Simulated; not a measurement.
# P6Sn2, r2SCAN: a self-consistent calculation at fixed positions

Program: an electronic-structure code (development build), plane waves with its own PAW datasets. The cell matches entry 1527463 of the Crystallography Open Database, at 1.040 times its volume per atom.

## Input

Lengths are in Å, energies in eV and positions fractional. Keys for the starting density, mixing and convergence are left out.

```yaml
crystal:
  lattice:
    - [3.73825, 2.15828, 3.550712]
    - [-3.73825, 2.15828, 3.550712]
    - [0.0, -4.316561, 3.550712]
  atoms:
    - { symbol: P, position: [0.7967, 0.255, 0.7967] }
    - { symbol: P, position: [0.7967, 0.7967, 0.255] }
    - { symbol: P, position: [0.255, 0.7967, 0.7967] }
    - { symbol: P, position: [0.2033, 0.745, 0.2033] }
    - { symbol: P, position: [0.745, 0.2033, 0.2033] }
    - { symbol: P, position: [0.2033, 0.2033, 0.745] }
    - { symbol: Sn, position: [0.2576, 0.2576, 0.2576] }
    - { symbol: Sn, position: [0.7424, 0.7424, 0.7424] }
kpoints:
  mp_grid: { grid: [3, 3, 3], shift: [0.5, 0.5, 0.5] }
magnetization:
  spin_polarized: false
scf:
  occupations: { method: fermi_dirac, width: 0.0151 }
  lower_state_search: "off"
hamiltonian:
  pseudopotentials: { kind: paw }
  xc: r2scan
basis:
  ecutwfc: 500
```

## Result

- Free energy: -16632.4738 eV per cell, -2079.0592 eV per atom (its zero depends on the PAW datasets)
- Energy extrapolated to zero smearing: -16632.4730 eV per cell
- Valence electrons: 58
- k-points at the start of the run: 6
- Spin: not polarised

Electrons near each atom are the smooth valence density's integral over a sphere (radii in Å: P 1.39, Sn 1.40). The spheres may overlap, only waves up to 11 Å⁻¹ are summed, and the values aren't ionic charges.

| Atom | Electrons |
|---|---|
| P 1 | 4.60 |
| P 2 | 4.60 |
| P 3 | 4.60 |
| P 4 | 4.60 |
| P 5 | 4.60 |
| P 6 | 4.60 |
| Sn 7 | 12.16 |
| Sn 8 | 12.16 |

Long-wave Fourier components of the smooth valence density, as its integral over the cell times exp(-iG·r), in electrons:

| h k l | d, Å | Re | Im |
|---|---|---|---|
| 0 1 0 | 5.533 | 2.90 | 0.00 |
| 0 0 1 | 5.533 | 2.90 | 0.00 |
| 1 0 0 | 5.533 | 2.90 | 0.00 |
| 0 1 1 | 4.113 | -14.0 | 0.00 |
| 1 0 1 | 4.113 | -14.0 | 0.00 |
| 1 1 0 | 4.113 | -14.0 | 0.00 |
| 0 1 -1 | 3.738 | 14.4 | 0.00 |
| 1 -1 0 | 3.738 | 14.4 | 0.00 |
| 1 0 -1 | 3.738 | 14.4 | 0.00 |
| 1 1 1 | 3.551 | 10.6 | 0.00 |
| 1 1 -1 | 3.098 | -3.03 | 0.00 |
| 1 -1 1 | 3.098 | -3.03 | 0.00 |
| 1 -1 -1 | 3.098 | -3.03 | 0.00 |
| 0 2 0 | 2.766 | -22.8 | 0.00 |

This state isn't known to be the ground state.
